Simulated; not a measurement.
# Ca2CuAs3, PBE: a self-consistent calculation at fixed positions

Program: an electronic-structure code (development build), plane waves with its own PAW datasets. The cell is a known structure type with other elements put in, at an estimated volume. It was generated, and needn't be a real material.

## Input

Lengths are in Å, energies in eV and positions fractional. Keys for the starting density, mixing and convergence are left out.

```yaml
crystal:
  lattice:
    - [0.0, 0.0, 3.710018]
    - [0.0, -4.301982, 0.0]
    - [6.966388, 2.150991, -1.855009]
  atoms:
    - { symbol: Ca, position: [0.65, 0.15, 0.3] }
    - { symbol: Ca, position: [0.35, 0.85, 0.7] }
    - { symbol: Cu, position: [0.0, 0.5, 0.0] }
    - { symbol: As, position: [0.84, 0.34, 0.68] }
    - { symbol: As, position: [0.16, 0.66, 0.32] }
    - { symbol: As, position: [0.0, 0.0, 0.0] }
kpoints:
  mp_grid: { grid: [5, 5, 3], shift: [0.5, 0.0, 0.5] }
magnetization:
  spin_polarized: false
scf:
  occupations: { method: fermi_dirac }
  lower_state_search: "off"
hamiltonian:
  pseudopotentials: { kind: paw }
  xc: pbe
basis:
  ecutwfc: 420
```

## Result

- Free energy: -24828.5484 eV per cell, -4138.0914 eV per atom (its zero depends on the PAW datasets)
- Energy extrapolated to zero smearing: -24828.5036 eV per cell
- Valence electrons: 84
- k-points at the start of the run: 38
- Spin: not polarised

Electrons near each atom are the smooth valence density's integral over a sphere (radii in Å: Ca 1.40, Cu 1.40, As 1.40). The spheres may overlap, only waves up to 11 Å⁻¹ are summed, and the values aren't ionic charges.

| Atom | Electrons |
|---|---|
| Ca 1 | 8.75 |
| Ca 2 | 8.75 |
| Cu 3 | 19.39 |
| As 4 | 14.31 |
| As 5 | 14.31 |
| As 6 | 14.58 |

Long-wave Fourier components of the smooth valence density, as its integral over the cell times exp(-iG·r), in electrons:

| h k l | d, Å | Re | Im |
|---|---|---|---|
| 0 0 1 | 6.966 | 14.5 | 0.00 |
| 0 1 0 | 4.111 | -8.86 | 0.00 |
| 0 1 -1 | 4.111 | -8.86 | 0.00 |
| 1 0 0 | 3.585 | 31.1 | 0.00 |
| 1 0 -1 | 3.585 | 31.1 | 0.00 |
| 0 0 2 | 3.483 | 2.15 | 0.00 |
| 0 1 1 | 3.156 | 5.13 | 0.00 |
| 0 1 -2 | 3.156 | 5.13 | 0.00 |
| 1 0 1 | 2.899 | 15.0 | 0.00 |
| 1 0 -2 | 2.899 | 15.0 | 0.00 |
| 1 1 -1 | 2.809 | -34.3 | 0.00 |
| 1 -1 0 | 2.809 | -34.3 | 0.00 |
| 1 1 0 | 2.606 | 6.31 | 0.00 |
| 1 1 -2 | 2.606 | 6.31 | 0.00 |

This state isn't known to be the ground state.
